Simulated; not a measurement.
# Cs2I6Pt, r2SCAN: a self-consistent calculation at fixed positions

Program: an electronic-structure code (development build), plane waves with its own PAW datasets. The cell is a known structure type with other elements put in, then strained and with its atoms displaced. It was generated, and needn't be a real material.

## Input

Lengths are in Å, energies in eV and positions fractional. Keys for the starting density, mixing and convergence are left out.

```yaml
crystal:
  lattice:
    - [0.039257, 5.671757, 5.509295]
    - [5.715854, -0.009228, 5.55778]
    - [5.893199, 5.897587, -0.186574]
  atoms:
    - { symbol: Cs, position: [0.242707, 0.25754, 0.273466] }
    - { symbol: Cs, position: [0.743143, 0.760599, 0.759138] }
    - { symbol: I, position: [0.2494, 0.200585, 0.771032] }
    - { symbol: I, position: [0.784414, 0.76822, 0.238334] }
    - { symbol: I, position: [0.746866, 0.2436, 0.241503] }
    - { symbol: I, position: [0.232774, 0.76324, 0.762409] }
    - { symbol: I, position: [0.23684, 0.754266, 0.241984] }
    - { symbol: I, position: [0.738426, 0.267231, 0.74562] }
    - { symbol: Pt, position: [0.000319, 0.988138, 0.99468] }
kpoints:
  mp_grid: { grid: [3, 3, 3], shift: [0.0, 0.5, 0.0] }
magnetization:
  spin_polarized: false
scf:
  occupations: { method: cold, width: 0.1625 }
  lower_state_search: "off"
hamiltonian:
  pseudopotentials: { kind: paw }
  xc: r2scan
basis:
  ecutwfc: 500
```

## Result

- Free energy: -69084.6954 eV per cell, -7676.0773 eV per atom (its zero depends on the PAW datasets)
- Energy extrapolated to zero smearing: -69084.6954 eV per cell
- Valence electrons: 138
- k-points at the start of the run: 14
- Spin: not polarised

Electrons near each atom are the smooth valence density's integral over a sphere (radii in Å: Cs 1.40, I 1.40, Pt 1.40). The spheres may overlap, only waves up to 11 Å⁻¹ are summed, and the values aren't ionic charges.

| Atom | Electrons |
|---|---|
| Cs 1 | 6.68 |
| Cs 2 | 6.68 |
| I 3 | 15.15 |
| I 4 | 15.20 |
| I 5 | 15.06 |
| I 6 | 15.10 |
| I 7 | 15.05 |
| I 8 | 15.04 |
| Pt 9 | 16.97 |

Long-wave Fourier components of the smooth valence density, as the integral over the cell of the density times exp(-iG·r), in electrons:

| h k l | d, Å | Re | Im |
|---|---|---|---|
| 0 0 1 | 6.845 | 21.0 | 0.50 |
| 0 1 0 | 6.573 | 23.0 | 1.76 |
| 1 1 1 | 6.552 | 27.1 | 1.53 |
| 1 0 0 | 6.498 | 20.7 | -0.23 |
| 1 0 1 | 5.783 | 31.5 | -4.58 |
| 0 1 1 | 5.781 | 31.6 | 5.84 |
| 1 1 0 | 5.622 | 32.7 | 3.00 |
| 1 1 2 | 4.165 | -2.45 | -4.56 |
| 0 1 -1 | 4.115 | -0.84 | 0.40 |
| 1 0 -1 | 4.078 | -1.74 | 1.85 |
| 1 -1 0 | 4.015 | -2.67 | -10.8 |
| 1 2 1 | 3.985 | -0.42 | -1.23 |
| 2 1 1 | 3.952 | -0.97 | 3.27 |
| 1 0 2 | 3.562 | 16.6 | 0.28 |

This state isn't known to be the ground state.
